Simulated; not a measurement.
# Au4Hf2AgLi2Pb, r2SCAN: a self-consistent calculation at fixed positions

Program: an electronic-structure code (development build), plane waves with its own PAW datasets. The cell is a stack of two films. It was generated, and needn't be a real material.

## Input

Lengths are in Å, energies in eV and positions fractional. Keys for the starting density, mixing and convergence are left out.

```yaml
crystal:
  lattice:
    - [5.014679, 0.005727, -0.034348]
    - [2.50238, -4.457554, -0.035093]
    - [-0.058825, 0.035437, 8.895454]
  atoms:
    - { symbol: Au, position: [0.345086, 0.557466, 0.111699] }
    - { symbol: Au, position: [0.347889, 0.062051, 0.114471] }
    - { symbol: Au, position: [0.520619, 0.695508, 0.405654] }
    - { symbol: Au, position: [0.843096, 0.557456, 0.118412] }
    - { symbol: Hf, position: [0.840126, 0.052228, 0.330446] }
    - { symbol: Hf, position: [0.171201, 0.375243, 0.481795] }
    - { symbol: Ag, position: [0.792737, 0.950292, 0.651996] }
    - { symbol: Li, position: [0.455729, 0.656434, 0.836595] }
    - { symbol: Pb, position: [0.117823, 0.308385, 0.751322] }
    - { symbol: Li, position: [0.80362, 0.95132, 0.939277] }
kpoints:
  mp_grid: { grid: [4, 4, 2], shift: [0.5, 0.5, 0.5] }
magnetization:
  spin_polarized: false
scf:
  occupations: { method: fermi_dirac }
  lower_state_search: "off"
hamiltonian:
  pseudopotentials: { kind: paw }
  xc: r2scan
basis:
  ecutwfc: 500
```

## Result

- Free energy: -104054.1469 eV per cell, -10405.4147 eV per atom (its zero depends on the PAW datasets)
- Energy extrapolated to zero smearing: -104054.0334 eV per cell
- Valence electrons: 167
- k-points at the start of the run: 16
- Spin: not polarised

Electrons near each atom are the smooth valence density's integral over a sphere (radii in Å: Au 1.40, Hf 1.40, Ag 1.40, Li 1.40, Pb 1.40). The spheres may overlap, only waves up to 11 Å⁻¹ are summed, and the values aren't ionic charges.

| Atom | Electrons |
|---|---|
| Au 1 | 18.23 |
| Au 2 | 18.16 |
| Au 3 | 17.93 |
| Au 4 | 18.22 |
| Hf 5 | 23.73 |
| Hf 6 | 23.98 |
| Ag 7 | 18.07 |
| Li 8 | 2.58 |
| Pb 9 | 12.27 |
| Li 10 | 2.81 |

Long-wave Fourier components of the smooth valence density, as its integral over the cell times exp(-iG·r), in electrons:

| h k l | d, Å | Re | Im |
|---|---|---|---|
| 0 0 1 | 8.895 | -17.2 | -38.8 |
| 0 1 0 | 4.460 | -2.30 | -4.82 |
| 0 0 2 | 4.447 | 6.16 | -19.2 |
| 1 0 0 | 4.375 | 7.78 | -1.41 |
| 1 1 0 | 4.367 | -21.2 | 8.01 |
| 0 1 -1 | 4.000 | -14.9 | 3.95 |
| 0 1 1 | 3.974 | -1.30 | 12.9 |
| 1 1 -1 | 3.944 | 10.5 | -0.57 |
| 1 0 -1 | 3.938 | -13.2 | -19.3 |
| 1 0 1 | 3.914 | -11.0 | 3.50 |
| 1 1 1 | 3.896 | -7.29 | -25.7 |
| 0 1 -2 | 3.162 | -27.0 | -6.31 |
| 1 1 -2 | 3.140 | -22.8 | -26.9 |
| 0 1 2 | 3.137 | -20.5 | 8.89 |

This state isn't known to be the ground state.
